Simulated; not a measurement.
# Zn4Lu4Pb2, r2SCAN: a self-consistent calculation at fixed positions

Program: an electronic-structure code (development build), plane waves with its own PAW datasets. The cell is a known structure type with other elements put in, then strained and with its atoms displaced. It was generated, and needn't be a real material.

## Input

Lengths are in Å, energies in eV and positions fractional. Keys for the starting density, mixing and convergence are left out.

```yaml
crystal:
  lattice:
    - [7.632792, -0.03065, 0.01586]
    - [-0.03065, 7.62028, -0.073793]
    - [0.007339, -0.034147, 3.548399]
  atoms:
    - { symbol: Zn, position: [0.363976, 0.885271, 0.974426] }
    - { symbol: Zn, position: [0.143309, 0.373745, 0.98734] }
    - { symbol: Zn, position: [0.619267, 0.125675, 0.044839] }
    - { symbol: Zn, position: [0.857464, 0.670319, 0.999781] }
    - { symbol: Lu, position: [0.161802, 0.675515, 0.554142] }
    - { symbol: Lu, position: [0.31627, 0.177059, 0.527685] }
    - { symbol: Lu, position: [0.827423, 0.344243, 0.491113] }
    - { symbol: Lu, position: [0.65449, 0.874678, 0.541923] }
    - { symbol: Pb, position: [0.003654, 0.992625, 0.99307] }
    - { symbol: Pb, position: [0.522116, 0.504552, 0.980818] }
kpoints:
  mp_grid: { grid: [3, 3, 5], shift: [0.5, 0.5, 0.0] }
magnetization:
  spin_polarized: false
scf:
  occupations: { method: fermi_dirac, width: 0.0231 }
  lower_state_search: "off"
hamiltonian:
  pseudopotentials: { kind: paw }
  xc: r2scan
basis:
  ecutwfc: 500
```

## Result

- Free energy: -96121.2988 eV per cell, -9612.1299 eV per atom (its zero depends on the PAW datasets)
- Energy extrapolated to zero smearing: -96121.2920 eV per cell
- Valence electrons: 176
- k-points at the start of the run: 23
- Spin: not polarised

Electrons near each atom are the smooth valence density's integral over a sphere (radii in Å: Zn 1.40, Lu 1.40, Pb 1.40). The spheres may overlap, only waves up to 11 Å⁻¹ are summed, and the values aren't ionic charges.

| Atom | Electrons |
|---|---|
| Zn 1 | 11.58 |
| Zn 2 | 11.51 |
| Zn 3 | 11.59 |
| Zn 4 | 11.49 |
| Lu 5 | 22.92 |
| Lu 6 | 22.96 |
| Lu 7 | 22.85 |
| Lu 8 | 23.03 |
| Pb 9 | 12.20 |
| Pb 10 | 12.15 |

Long-wave Fourier components of the smooth valence density, as its integral over the cell times exp(-iG·r), in electrons:

| h k l | d, Å | Re | Im |
|---|---|---|---|
| 1 0 0 | 7.633 | -0.94 | -0.71 |
| 0 1 0 | 7.619 | 6.32 | -0.68 |
| 1 -1 0 | 5.414 | -18.7 | -2.62 |
| 1 1 0 | 5.371 | -20.5 | 3.83 |
| 2 0 0 | 3.816 | -26.2 | -8.14 |
| 0 2 0 | 3.809 | -16.2 | 8.08 |
| 0 0 1 | 3.548 | -19.2 | 14.5 |
| 2 -1 0 | 3.423 | -23.8 | -9.64 |
| 1 -2 0 | 3.420 | 21.8 | 11.2 |
| 2 1 0 | 3.401 | 26.7 | 3.86 |
| 1 2 0 | 3.398 | -38.2 | 8.21 |
| 0 1 -1 | 3.240 | 8.65 | 4.42 |
| 1 0 1 | 3.222 | 6.98 | 0.02 |
| 1 0 -1 | 3.212 | -9.23 | 1.02 |

This state isn't known to be the ground state.
